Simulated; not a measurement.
# Au8Ti4, r2SCAN: a self-consistent calculation at fixed positions

Program: an electronic-structure code (development build), plane waves with its own PAW datasets. The cell is a known structure type with other elements put in, at an estimated volume. It was generated, and needn't be a real material.

## Input

Lengths are in Å, energies in eV and positions fractional. Keys for the starting density, mixing and convergence are left out.

```yaml
crystal:
  lattice:
    - [-5.055862, 0.0, 0.0]
    - [2.527931, 0.0, 8.544779]
    - [2.527931, 4.522995, 0.0]
  atoms:
    - { symbol: Au, position: [0.04615, 0.0923, 0.25] }
    - { symbol: Au, position: [0.20385, 0.4077, 0.25] }
    - { symbol: Au, position: [0.95385, 0.9077, 0.75] }
    - { symbol: Au, position: [0.79615, 0.5923, 0.75] }
    - { symbol: Au, position: [0.4571, 0.25, 0.9142] }
    - { symbol: Au, position: [0.7929, 0.25, 0.5858] }
    - { symbol: Au, position: [0.5429, 0.75, 0.0858] }
    - { symbol: Au, position: [0.2071, 0.75, 0.4142] }
    - { symbol: Ti, position: [0.49898, 0.99796, 0.25] }
    - { symbol: Ti, position: [0.75102, 0.50204, 0.25] }
    - { symbol: Ti, position: [0.50102, 0.00204, 0.75] }
    - { symbol: Ti, position: [0.24898, 0.49796, 0.75] }
kpoints:
  mp_grid: { grid: [4, 2, 4], shift: [0.0, 0.5, 0.0] }
magnetization:
  spin_polarized: false
scf:
  occupations: { method: fermi_dirac }
  lower_state_search: "off"
hamiltonian:
  pseudopotentials: { kind: paw }
  xc: r2scan
basis:
  ecutwfc: 500
```

## Result

- Free energy: -115324.3672 eV per cell, -9610.3639 eV per atom (its zero depends on the PAW datasets)
- Energy extrapolated to zero smearing: -115324.2196 eV per cell
- Valence electrons: 200
- k-points at the start of the run: 10
- Spin: not polarised

Electrons near each atom are the smooth valence density's integral over a sphere (radii in Å: Au 1.40, Ti 1.40). The spheres may overlap, only waves up to 11 Å⁻¹ are summed, and the values aren't ionic charges.

| Atom | Electrons |
|---|---|
| Au 1 | 18.03 |
| Au 2 | 18.03 |
| Au 3 | 18.03 |
| Au 4 | 18.03 |
| Au 5 | 18.07 |
| Au 6 | 18.07 |
| Au 7 | 18.07 |
| Au 8 | 18.07 |
| Ti 9 | 11.36 |
| Ti 10 | 11.36 |
| Ti 11 | 11.36 |
| Ti 12 | 11.36 |

Long-wave Fourier components of the smooth valence density, as its integral over the cell times exp(-iG·r), in electrons:

| h k l | d, Å | Re | Im |
|---|---|---|---|
| 1 0 0 | 4.273 | -2.00 | 0.00 |
| 1 0 -1 | 4.273 | -2.00 | 0.00 |
| 1 -1 0 | 4.273 | -2.00 | 0.00 |
| 1 -1 -1 | 4.273 | 2.00 | 0.00 |
| 0 2 0 | 4.272 | 1.04 | 0.00 |
| 0 1 1 | 3.998 | -1.50 | 0.00 |
| 0 1 -1 | 3.998 | 1.50 | 0.00 |
| 1 1 0 | 3.489 | -1.30 | 0.00 |
| 1 1 -1 | 3.489 | 1.30 | 0.00 |
| 1 -2 0 | 3.489 | -1.29 | 0.00 |
| 1 -2 -1 | 3.489 | -1.29 | 0.00 |
| 1 2 0 | 2.702 | 25.4 | 0.00 |
| 1 2 -1 | 2.702 | 25.4 | 0.00 |
| 1 -3 0 | 2.702 | 25.4 | 0.00 |

This state isn't known to be the ground state.
